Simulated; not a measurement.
# Sb2Ho2, a composed functional: a self-consistent calculation at fixed positions

Program: an electronic-structure code (development build), plane waves with its own PAW datasets. The cell is a known structure type with other elements put in, at an estimated volume. It was generated, and needn't be a real material.

## Input

Lengths are in Å, energies in eV and positions fractional. Keys for the starting density, mixing and convergence are left out.

```yaml
crystal:
  lattice:
    - [2.992005, 5.98401, 2.992005]
    - [2.992005, 0.0, 2.992005]
    - [-2.992005, 0.0, 2.992005]
  atoms:
    - { symbol: Sb, position: [0.0, 0.5, 0.5] }
    - { symbol: Sb, position: [0.5, 0.5, 0.0] }
    - { symbol: Ho, position: [0.0, 0.0, 0.0], spin: 4.0 }
    - { symbol: Ho, position: [0.5, 0.0, 0.5], spin: -4.0 }
kpoints:
  mp_grid: { grid: [3, 5, 4], shift: [0.0, 0.0, 0.0] }
magnetization:
  spin_polarized: true
scf:
  occupations: { method: fermi_dirac }
hamiltonian:
  pseudopotentials: { kind: paw }
  xc: { exchange: rpw86, correlation: lyp }
basis:
  ecutwfc: 420
```

## Result

- Free energy: -35818.5196 eV per cell, -8954.6299 eV per atom (its zero depends on the PAW datasets)
- Energy extrapolated to zero smearing: -35818.4523 eV per cell
- Valence electrons: 72
- k-points at the start of the run: 31 (the crystal's symmetry wasn't imposed)
- Spin: collinear
- Total spin moment of the cell: about 0.0 μB

Electrons near each atom are the smooth valence density's integral over a sphere (radii in Å: Sb 1.40, Ho 1.40). The spheres may overlap, only waves up to 11 Å⁻¹ are summed, and the values aren't ionic charges. The spin moments are the program's own, from other spheres that don't overlap.

| Atom | Electrons | Spin moment, μB |
|---|---|---|
| Sb 1 | 13.47 | -0.01 |
| Sb 2 | 13.47 | 0.01 |
| Ho 3 | 18.95 | 3.70 |
| Ho 4 | 18.95 | -3.70 |

Long-wave Fourier components of the smooth valence density, as its integral over the cell times exp(-iG·r), in electrons:

| h k l | d, Å | Re | Im |
|---|---|---|---|
| 0 1 0 | 3.455 | 9.41 | 0.00 |
| 1 0 1 | 3.455 | 9.40 | 0.00 |
| 1 0 -1 | 3.455 | 9.41 | 0.00 |
| 2 1 0 | 3.455 | 9.41 | 0.00 |
| 1 1 1 | 2.992 | 44.8 | 0.00 |
| 1 1 -1 | 2.992 | 44.8 | 0.00 |
| 2 0 0 | 2.992 | 44.8 | 0.00 |
| 2 2 0 | 2.116 | 32.3 | 0.00 |
| 0 0 2 | 2.116 | 32.3 | 0.00 |
| 1 -1 1 | 2.116 | 32.3 | 0.00 |
| 1 -1 -1 | 2.116 | 32.3 | 0.00 |
| 3 1 1 | 2.116 | 32.3 | 0.00 |
| 3 1 -1 | 2.116 | 32.3 | 0.00 |
| 0 1 -2 | 1.804 | 6.22 | 0.00 |

This state isn't known to be the ground state. An open f shell has many self-consistent states, and a run often ends in a higher one.
